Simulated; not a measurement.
# RbNbO3, PBE with spin-orbit coupling: a self-consistent calculation at fixed positions

Program: an electronic-structure code (development build), plane waves with its own PAW datasets. The cell matches entry 1568981 of the Crystallography Open Database, at 1.032 times its volume per atom.

## Input

Lengths are in Å, energies in eV and positions fractional. Keys for the starting density, mixing and convergence are left out.

```yaml
crystal:
  lattice:
    - [-4.033533, 0.0, 0.0]
    - [0.0, -2.941791, 2.96283]
    - [0.0, 2.941791, 2.96283]
  atoms:
    - { symbol: Rb, position: [0.0, 0.0, 0.0] }
    - { symbol: Nb, position: [0.5, 0.5206, 0.5206], spin: 1, spin_axis: [0.0, 0.70458, 0.70962] }
    - { symbol: O, position: [0.0, 0.4644, 0.4644] }
    - { symbol: O, position: [0.5, 0.9632, 0.4906] }
    - { symbol: O, position: [0.5, 0.4906, 0.9632] }
kpoints:
  mp_grid: { grid: [5, 4, 4], shift: [0.0, 0.0, 0.0] }
magnetization:
  noncollinear: true
  spin_orbit: true
scf:
  occupations: { method: fermi_dirac }
hamiltonian:
  pseudopotentials: { kind: paw_fr }
  xc: pbe
basis:
  ecutwfc: 420
```

## Result

- Free energy: -9528.2554 eV per cell, -1905.6511 eV per atom (its zero depends on the PAW datasets)
- Energy extrapolated to zero smearing: -9528.2554 eV per cell
- Valence electrons: 40
- k-points at the start of the run: 50
- Spin: spinor wavefunctions, with every site's spin moment under 0.01 μB

Electrons near each atom are the smooth valence density's integral over a sphere (radii in Å: Rb 1.40, Nb 1.40, O 0.95). The spheres may overlap, only waves up to 11 Å⁻¹ are summed, and the values aren't ionic charges.

| Atom | Electrons |
|---|---|
| Rb 1 | 7.56 |
| Nb 2 | 11.96 |
| O 3 | 5.71 |
| O 4 | 5.73 |
| O 5 | 5.73 |

Long-wave Fourier components of the smooth valence density, as its integral over the cell times exp(-iG·r), in electrons:

| h k l | d, Å | Re | Im |
|---|---|---|---|
| 0 0 1 | 4.175 | -8.07 | 0.90 |
| 0 1 0 | 4.175 | -8.07 | 0.90 |
| 1 0 0 | 4.034 | -7.98 | 0.00 |
| 0 1 1 | 2.963 | 5.90 | -2.40 |
| 0 1 -1 | 2.942 | 6.22 | 0.00 |
| 1 0 1 | 2.901 | 6.11 | -2.61 |
| 1 0 -1 | 2.901 | 6.11 | 2.61 |
| 1 1 0 | 2.901 | 6.11 | -2.61 |
| 1 -1 0 | 2.901 | 6.11 | 2.61 |
| 1 1 1 | 2.388 | 8.57 | 5.14 |
| 1 -1 -1 | 2.388 | 8.57 | -5.14 |
| 1 1 -1 | 2.377 | 8.93 | 0.00 |
| 1 -1 1 | 2.377 | 8.93 | 0.00 |
| 0 0 2 | 2.088 | 14.9 | 2.22 |

This state isn't known to be the ground state.
